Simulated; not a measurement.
# Mg2Fe4O8, PBE: a self-consistent calculation at fixed positions

Program: an electronic-structure code (development build), plane waves with its own PAW datasets. The cell is strained, with displaced atoms. It was generated, and needn't be a real material.

## Input

Lengths are in Å, energies in eV and positions fractional. Keys for the starting density, mixing and convergence are left out.

```yaml
crystal:
  lattice:
    - [0.081977, 4.071005, 4.165665]
    - [4.386579, 0.069718, 4.177923]
    - [4.428877, 4.125561, 0.027421]
  atoms:
    - { symbol: Mg, position: [8.7e-05, 0.995032, 0.002009] }
    - { symbol: Mg, position: [0.243798, 0.258198, 0.24496] }
    - { symbol: Fe, position: [0.620421, 0.628482, 0.624272] }
    - { symbol: Fe, position: [0.139645, 0.629462, 0.617631] }
    - { symbol: Fe, position: [0.628806, 0.622826, 0.12294] }
    - { symbol: Fe, position: [0.620207, 0.129286, 0.625226] }
    - { symbol: O, position: [0.377786, 0.382992, 0.369504] }
    - { symbol: O, position: [0.377043, 0.871223, 0.872321] }
    - { symbol: O, position: [0.380757, 0.381977, 0.860612] }
    - { symbol: O, position: [0.848184, 0.393341, 0.879618] }
    - { symbol: O, position: [0.884351, 0.379716, 0.370028] }
    - { symbol: O, position: [0.883582, 0.870705, 0.876672] }
    - { symbol: O, position: [0.382921, 0.872453, 0.370315] }
    - { symbol: O, position: [0.870426, 0.870773, 0.377239] }
kpoints:
  mp_grid: { grid: [4, 4, 4], shift: [0.0, 0.5, 0.5] }
magnetization:
  spin_polarized: false
scf:
  occupations: { method: fermi_dirac }
  lower_state_search: "off"
hamiltonian:
  pseudopotentials: { kind: paw }
  xc: pbe
basis:
  ecutwfc: 420
```

## Result

- Free energy: -26307.0139 eV per cell, -1879.0724 eV per atom (its zero depends on the PAW datasets)
- Energy extrapolated to zero smearing: -26306.6704 eV per cell
- Valence electrons: 132
- k-points at the start of the run: 32
- Spin: not polarised

Electrons near each atom are the smooth valence density's integral over a sphere (radii in Å: Mg 1.40, Fe 1.40, O 0.95). The spheres may overlap, only waves up to 11 Å⁻¹ are summed, and the values aren't ionic charges.

| Atom | Electrons |
|---|---|
| Mg 1 | 10.77 |
| Mg 2 | 10.85 |
| Fe 3 | 15.93 |
| Fe 4 | 15.76 |
| Fe 5 | 15.81 |
| Fe 6 | 15.66 |
| O 7 | 5.64 |
| O 8 | 5.66 |
| O 9 | 5.66 |
| O 10 | 5.64 |
| O 11 | 5.68 |
| O 12 | 5.64 |
| O 13 | 5.66 |
| O 14 | 5.64 |

Long-wave Fourier components of the smooth valence density, as its integral over the cell times exp(-iG·r), in electrons:

| h k l | d, Å | Re | Im |
|---|---|---|---|
| 1 1 1 | 4.906 | -11.3 | -9.46 |
| 0 0 1 | 4.865 | -11.0 | 10.4 |
| 0 1 0 | 4.800 | -12.5 | 12.6 |
| 1 0 0 | 4.783 | -12.6 | 10.5 |
| 0 1 1 | 4.365 | -0.40 | 0.41 |
| 1 1 0 | 4.158 | 1.80 | 0.24 |
| 1 0 1 | 4.062 | 1.43 | -0.74 |
| 1 2 1 | 3.025 | 14.2 | 0.35 |
| 1 1 2 | 3.018 | 14.3 | -0.46 |
| 1 0 -1 | 2.997 | 14.2 | 3.79 |
| 1 -1 0 | 2.931 | 14.2 | -0.19 |
| 2 1 1 | 2.911 | 14.1 | 3.94 |
| 0 1 -1 | 2.901 | 14.0 | -0.71 |
| 1 2 2 | 2.632 | 21.2 | -20.2 |

This state isn't known to be the ground state.
